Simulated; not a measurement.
# Li2S2H2Ge, r2SCAN: a self-consistent calculation at fixed positions

Program: an electronic-structure code (development build), plane waves with its own PAW datasets. The cell is a crystal's, with a point defect. It was generated, and needn't be a real material.

## Input

Lengths are in Å, energies in eV and positions fractional. Keys for the starting density, mixing and convergence are left out.

```yaml
crystal:
  lattice:
    - [-6.684074, 0.067363, 0.080351]
    - [-0.00525, -2.929343, 3.06989]
    - [-0.066722, 3.108111, 3.252018]
  atoms:
    - { symbol: Li, position: [0.49818, 0.50464, 0.503689] }
    - { symbol: Li, position: [0.999644, 0.505442, 0.506305] }
    - { symbol: S, position: [0.250899, 0.483607, 0.994395] }
    - { symbol: S, position: [0.745971, 0.002163, 0.474433] }
    - { symbol: H, position: [0.745077, 0.985811, 0.142272] }
    - { symbol: H, position: [0.2562, 0.12709, 0.985671] }
    - { symbol: Ge, position: [0.49295, 0.045092, 0.009055] }
kpoints:
  mp_grid: { grid: [3, 4, 4], shift: [0.0, 0.0, 0.0] }
magnetization:
  spin_polarized: false
scf:
  occupations: { method: fermi_dirac }
  lower_state_search: "off"
hamiltonian:
  pseudopotentials: { kind: paw }
  xc: r2scan
total_charge: 1
basis:
  ecutwfc: 500
```

## Result

- Free energy: -6560.8307 eV per cell, -937.2615 eV per atom (its zero depends on the PAW datasets)
- Energy extrapolated to zero smearing: -6560.8064 eV per cell
- Valence electrons: 33
- k-points at the start of the run: 26
- Spin: not polarised

Electrons near each atom are the smooth valence density's integral over a sphere (radii in Å: Li 1.40, S 1.32, H 0.66, Ge 1.40). The spheres may overlap, only waves up to 11 Å⁻¹ are summed, and the values aren't ionic charges.

| Atom | Electrons |
|---|---|
| Li 1 | 2.44 |
| Li 2 | 2.29 |
| S 3 | 5.29 |
| S 4 | 5.27 |
| H 5 | 0.68 |
| H 6 | 0.72 |
| Ge 7 | 12.77 |

Long-wave Fourier components of the smooth valence density, as its integral over the cell times exp(-iG·r), in electrons:

| h k l | d, Å | Re | Im |
|---|---|---|---|
| 1 0 0 | 6.682 | -12.9 | -0.53 |
| 0 0 1 | 4.492 | 8.39 | -1.58 |
| 0 1 0 | 4.239 | 7.83 | -3.95 |
| 1 0 1 | 3.781 | -9.37 | -7.28 |
| 1 0 -1 | 3.677 | -11.8 | -8.31 |
| 1 1 0 | 3.582 | -11.1 | 9.42 |
| 1 -1 0 | 3.577 | -9.14 | 3.56 |
| 2 0 0 | 3.341 | 6.45 | 0.84 |
| 0 1 1 | 3.156 | 8.32 | -5.26 |
| 0 1 -1 | 3.014 | 8.57 | -1.86 |
| 1 1 1 | 2.879 | -8.91 | 2.70 |
| 1 -1 -1 | 2.829 | -8.66 | -3.57 |
| 1 -1 1 | 2.768 | -7.29 | -2.48 |
| 1 1 -1 | 2.728 | -10.3 | 1.61 |

This state isn't known to be the ground state.
